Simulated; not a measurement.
# YbSbCl6Ba2, PBE: a self-consistent calculation at fixed positions

Program: an electronic-structure code (development build), plane waves with its own PAW datasets. The cell is a known structure type with other elements put in, at an estimated volume. It was generated, and needn't be a real material.

## Input

Lengths are in Å, energies in eV and positions fractional. Keys for the starting density, mixing and convergence are left out.

```yaml
crystal:
  lattice:
    - [0.0, 4.87438865, 4.87438865]
    - [4.87438865, 0.0, 4.87438865]
    - [4.87438865, 4.87438865, 0.0]
  atoms:
    - { symbol: Yb, position: [0.5, 0.5, 0.5] }
    - { symbol: Sb, position: [0.0, 0.0, 0.0] }
    - { symbol: Cl, position: [0.765, 0.235, 0.235] }
    - { symbol: Cl, position: [0.235, 0.765, 0.235] }
    - { symbol: Cl, position: [0.235, 0.765, 0.765] }
    - { symbol: Cl, position: [0.765, 0.235, 0.765] }
    - { symbol: Cl, position: [0.235, 0.235, 0.765] }
    - { symbol: Cl, position: [0.765, 0.765, 0.235] }
    - { symbol: Ba, position: [0.25, 0.25, 0.25] }
    - { symbol: Ba, position: [0.75, 0.75, 0.75] }
kpoints:
  mp_grid: { grid: [3, 3, 3], shift: [0.0, 0.0, 0.0] }
magnetization:
  spin_polarized: false
scf:
  occupations: { method: fermi_dirac, width: 0.017 }
hamiltonian:
  pseudopotentials: { kind: paw }
  xc: pbe
basis:
  ecutwfc: 420
```

## Result

- Free energy: -38661.3629 eV per cell, -3866.1363 eV per atom (its zero depends on the PAW datasets)
- Energy extrapolated to zero smearing: -38661.3599 eV per cell
- Valence electrons: 101
- k-points at the start of the run: 4
- Spin: not polarised

Electrons near each atom are the smooth valence density's integral over a sphere (radii in Å: Yb 1.40, Sb 1.40, Cl 1.28, Ba 1.40). The spheres may overlap, only waves up to 11 Å⁻¹ are summed, and the values aren't ionic charges.

| Atom | Electrons |
|---|---|
| Yb 1 | 22.41 |
| Sb 2 | 13.90 |
| Cl 3 | 6.44 |
| Cl 4 | 6.44 |
| Cl 5 | 6.44 |
| Cl 6 | 6.44 |
| Cl 7 | 6.44 |
| Cl 8 | 6.44 |
| Ba 9 | 7.40 |
| Ba 10 | 7.40 |

Long-wave Fourier components of the smooth valence density, as its integral over the cell times exp(-iG·r), in electrons:

| h k l | d, Å | Re | Im |
|---|---|---|---|
| 0 0 1 | 5.628 | -5.44 | 0.00 |
| 0 1 0 | 5.628 | -5.44 | 0.00 |
| 1 0 0 | 5.628 | -5.44 | 0.00 |
| 1 1 1 | 5.628 | -5.44 | 0.00 |
| 0 1 1 | 4.874 | 30.5 | 0.00 |
| 1 0 1 | 4.874 | 30.5 | 0.00 |
| 1 1 0 | 4.874 | 30.5 | 0.00 |
| 1 2 1 | 3.447 | 28.1 | 0.00 |
| 2 1 1 | 3.447 | 28.1 | 0.00 |
| 0 1 -1 | 3.447 | 28.1 | 0.00 |
| 1 0 -1 | 3.447 | 28.1 | 0.00 |
| 1 1 2 | 3.447 | 28.1 | 0.00 |
| 1 -1 0 | 3.447 | 28.1 | 0.00 |
| 0 1 2 | 2.939 | -8.24 | 0.00 |

This state isn't known to be the ground state.
